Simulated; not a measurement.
# Ce3SnBr3, a composed functional: a self-consistent calculation at fixed positions

Program: an electronic-structure code (development build), plane waves with its own PAW datasets. The cell is a known structure type with other elements put in, at an estimated volume. It was generated, and needn't be a real material.

## Input

Lengths are in Å, energies in eV and positions fractional. Keys for the starting density, mixing and convergence are left out.

```yaml
crystal:
  lattice:
    - [6.17352284, 0.0, 0.0]
    - [0.0, 6.17352284, 0.0]
    - [0.0, 0.0, 6.17352284]
  atoms:
    - { symbol: Ce, position: [0.5, 0.5, 0.0] }
    - { symbol: Ce, position: [0.0, 0.5, 0.5] }
    - { symbol: Ce, position: [0.5, 0.0, 0.5] }
    - { symbol: Sn, position: [0.5, 0.5, 0.5] }
    - { symbol: Br, position: [0.5, 0.0, 0.0] }
    - { symbol: Br, position: [0.0, 0.5, 0.0] }
    - { symbol: Br, position: [0.0, 0.0, 0.5] }
kpoints:
  mp_grid: { grid: [3, 3, 3], shift: [0.5, 0.5, 0.5] }
magnetization:
  spin_polarized: false
scf:
  occupations: { method: fermi_dirac }
  lower_state_search: standard
hamiltonian:
  pseudopotentials: { kind: paw }
  xc: { exchange: r2scan, correlation: pbe }
basis:
  ecutwfc: 500
```

## Result

- Free energy: -34192.1859 eV per cell, -4884.5980 eV per atom (its zero depends on the PAW datasets)
- Energy extrapolated to zero smearing: -34191.8353 eV per cell
- Valence electrons: 71
- k-points at the start of the run: 14 (the crystal's symmetry wasn't imposed)
- Spin: not polarised

Electrons near each atom are the smooth valence density's integral over a sphere (radii in Å: Ce 1.40, Sn 1.40, Br 1.40). The spheres may overlap, only waves up to 11 Å⁻¹ are summed, and the values aren't ionic charges.

| Atom | Electrons |
|---|---|
| Ce 1 | 9.28 |
| Ce 2 | 9.28 |
| Ce 3 | 9.28 |
| Sn 4 | 12.53 |
| Br 5 | 6.17 |
| Br 6 | 6.17 |
| Br 7 | 6.18 |

Long-wave Fourier components of the smooth valence density, as its integral over the cell times exp(-iG·r), in electrons:

| h k l | d, Å | Re | Im |
|---|---|---|---|
| 0 0 1 | 6.173 | -15.8 | 0.00 |
| 0 1 0 | 6.173 | -15.8 | 0.00 |
| 1 0 0 | 6.173 | -15.8 | 0.00 |
| 0 1 1 | 4.365 | -1.00 | 0.00 |
| 0 1 -1 | 4.365 | -1.00 | 0.00 |
| 1 0 1 | 4.365 | -1.00 | 0.00 |
| 1 0 -1 | 4.365 | -1.00 | 0.00 |
| 1 1 0 | 4.365 | -1.00 | 0.00 |
| 1 -1 0 | 4.365 | -1.00 | 0.00 |
| 1 1 1 | 3.564 | -3.14 | 0.00 |
| 1 1 -1 | 3.564 | -3.14 | 0.00 |
| 1 -1 1 | 3.564 | -3.14 | 0.00 |
| 1 -1 -1 | 3.564 | -3.14 | 0.00 |
| 0 0 2 | 3.087 | 31.7 | 0.00 |

This state isn't known to be the ground state.
